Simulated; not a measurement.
# Gd2Mo2C3, PBE: a self-consistent calculation at fixed positions

Program: an electronic-structure code (development build), plane waves with its own PAW datasets. The cell matches entry 8102897 of the Crystallography Open Database, at 0.996 times its volume per atom.

## Input

Lengths are in Å, energies in eV and positions fractional. Keys for the starting density, mixing and convergence are left out.

```yaml
crystal:
  lattice:
    - [0.0, 3.353245, 0.0]
    - [5.927479, -1.676623, 0.0]
    - [2.256197, 0.0, -5.287022]
  atoms:
    - { symbol: Gd, position: [0.39147, 0.78294, 0.81937] }
    - { symbol: Gd, position: [0.60853, 0.21706, 0.18063] }
    - { symbol: Mo, position: [0.15766, 0.31532, 0.6741] }
    - { symbol: Mo, position: [0.84234, 0.68468, 0.3259] }
    - { symbol: C, position: [0.2512, 0.5024, 0.268] }
    - { symbol: C, position: [0.7488, 0.4976, 0.732] }
    - { symbol: C, position: [0.0, 0.0, 0.0] }
kpoints:
  mp_grid: { grid: [6, 4, 4], shift: [0.5, 0.5, 0.5] }
magnetization:
  spin_polarized: false
scf:
  occupations: { method: fermi_dirac }
  lower_state_search: "off"
hamiltonian:
  pseudopotentials: { kind: paw }
  xc: pbe
basis:
  ecutwfc: 420
```

## Result

- Free energy: -29317.3523 eV per cell, -4188.1932 eV per atom (its zero depends on the PAW datasets)
- Energy extrapolated to zero smearing: -29316.5979 eV per cell
- Valence electrons: 76
- k-points at the start of the run: 48
- Spin: not polarised

Electrons near each atom are the smooth valence density's integral over a sphere (radii in Å: Gd 1.40, Mo 1.40, C 1.06). The spheres may overlap, only waves up to 11 Å⁻¹ are summed, and the values aren't ionic charges.

| Atom | Electrons |
|---|---|
| Gd 1 | 15.98 |
| Gd 2 | 15.98 |
| Mo 3 | 13.04 |
| Mo 4 | 13.04 |
| C 5 | 3.91 |
| C 6 | 3.91 |
| C 7 | 3.84 |

Long-wave Fourier components of the smooth valence density, as its integral over the cell times exp(-iG·r), in electrons:

| h k l | d, Å | Re | Im |
|---|---|---|---|
| 0 1 0 | 5.452 | -6.51 | 0.00 |
| 0 0 1 | 5.287 | 4.80 | 0.00 |
| 0 1 1 | 4.869 | 3.15 | 0.00 |
| 0 1 -1 | 3.217 | 14.4 | 0.00 |
| 1 0 0 | 3.205 | -5.64 | 0.00 |
| 1 -1 0 | 3.205 | -5.64 | 0.00 |
| 0 2 1 | 2.938 | -18.9 | 0.00 |
| 1 0 1 | 2.893 | 9.93 | 0.00 |
| 1 -1 -1 | 2.893 | 9.93 | 0.00 |
| 0 1 2 | 2.860 | -18.5 | 0.00 |
| 0 2 0 | 2.726 | -20.6 | 0.00 |
| 0 0 2 | 2.643 | -21.6 | 0.00 |
| 1 0 -1 | 2.611 | -23.7 | 0.00 |
| 1 -1 1 | 2.611 | -23.7 | 0.00 |

This state isn't known to be the ground state.
